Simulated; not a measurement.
# Ni4, PBE: a self-consistent calculation at fixed positions

Program: an electronic-structure code (development build), plane waves with its own PAW datasets. The cell is strained, with displaced atoms. It was generated, and needn't be a real material.

## Input

Lengths are in Å, energies in eV and positions fractional. Keys for the starting density, mixing and convergence are left out.

```yaml
crystal:
  lattice:
    - [-1.786889, 1.76117, 3.59252]
    - [1.780742, -1.78117, 3.599446]
    - [1.766176, 1.753531, -0.006537]
  atoms:
    - { symbol: Ni, position: [0.988309, 0.028582, 0.955155] }
    - { symbol: Ni, position: [0.969593, 0.58099, 0.439355] }
    - { symbol: Ni, position: [0.456776, 0.955335, 0.414842] }
    - { symbol: Ni, position: [0.53004, 0.491307, 0.972965] }
kpoints:
  mp_grid: { grid: [5, 4, 7], shift: [0.5, 0.5, 0.5] }
magnetization:
  spin_polarized: false
scf:
  occupations: { method: fermi_dirac }
  lower_state_search: "off"
hamiltonian:
  pseudopotentials: { kind: paw }
  xc: pbe
basis:
  ecutwfc: 420
```

## Result

- Free energy: -23358.0064 eV per cell, -5839.5016 eV per atom (its zero depends on the PAW datasets)
- Energy extrapolated to zero smearing: -23357.8182 eV per cell
- Valence electrons: 72
- k-points at the start of the run: 70
- Spin: not polarised

Electrons near each atom are the smooth valence density's integral over a sphere (radii in Å: Ni 1.38). The spheres may overlap, only waves up to 11 Å⁻¹ are summed, and the values aren't ionic charges.

| Atom | Electrons |
|---|---|
| Ni 1 | 17.95 |
| Ni 2 | 17.90 |
| Ni 3 | 17.96 |
| Ni 4 | 17.93 |

Long-wave Fourier components of the smooth valence density, as its integral over the cell times exp(-iG·r), in electrons:

| h k l | d, Å | Re | Im |
|---|---|---|---|
| 0 1 0 | 4.126 | 1.12 | 8.17 |
| 1 0 0 | 4.115 | 0.52 | 2.81 |
| 1 1 0 | 3.596 | 2.70 | -6.65 |
| 1 -1 0 | 2.514 | 2.17 | -7.73 |
| 0 0 1 | 2.489 | 1.94 | -5.34 |
| 1 2 0 | 2.166 | -0.35 | -18.7 |
| 2 1 0 | 2.162 | -2.91 | 12.8 |
| 1 0 -1 | 2.138 | 0.27 | 0.78 |
| 0 1 1 | 2.134 | 3.60 | -10.8 |
| 0 1 -1 | 2.128 | -4.80 | -9.41 |
| 1 0 1 | 2.121 | -2.30 | 5.98 |
| 0 2 0 | 2.063 | 35.3 | -6.00 |
| 2 0 0 | 2.058 | 39.5 | 7.13 |
| 1 1 -1 | 2.051 | 38.8 | -13.9 |

This state isn't known to be the ground state.
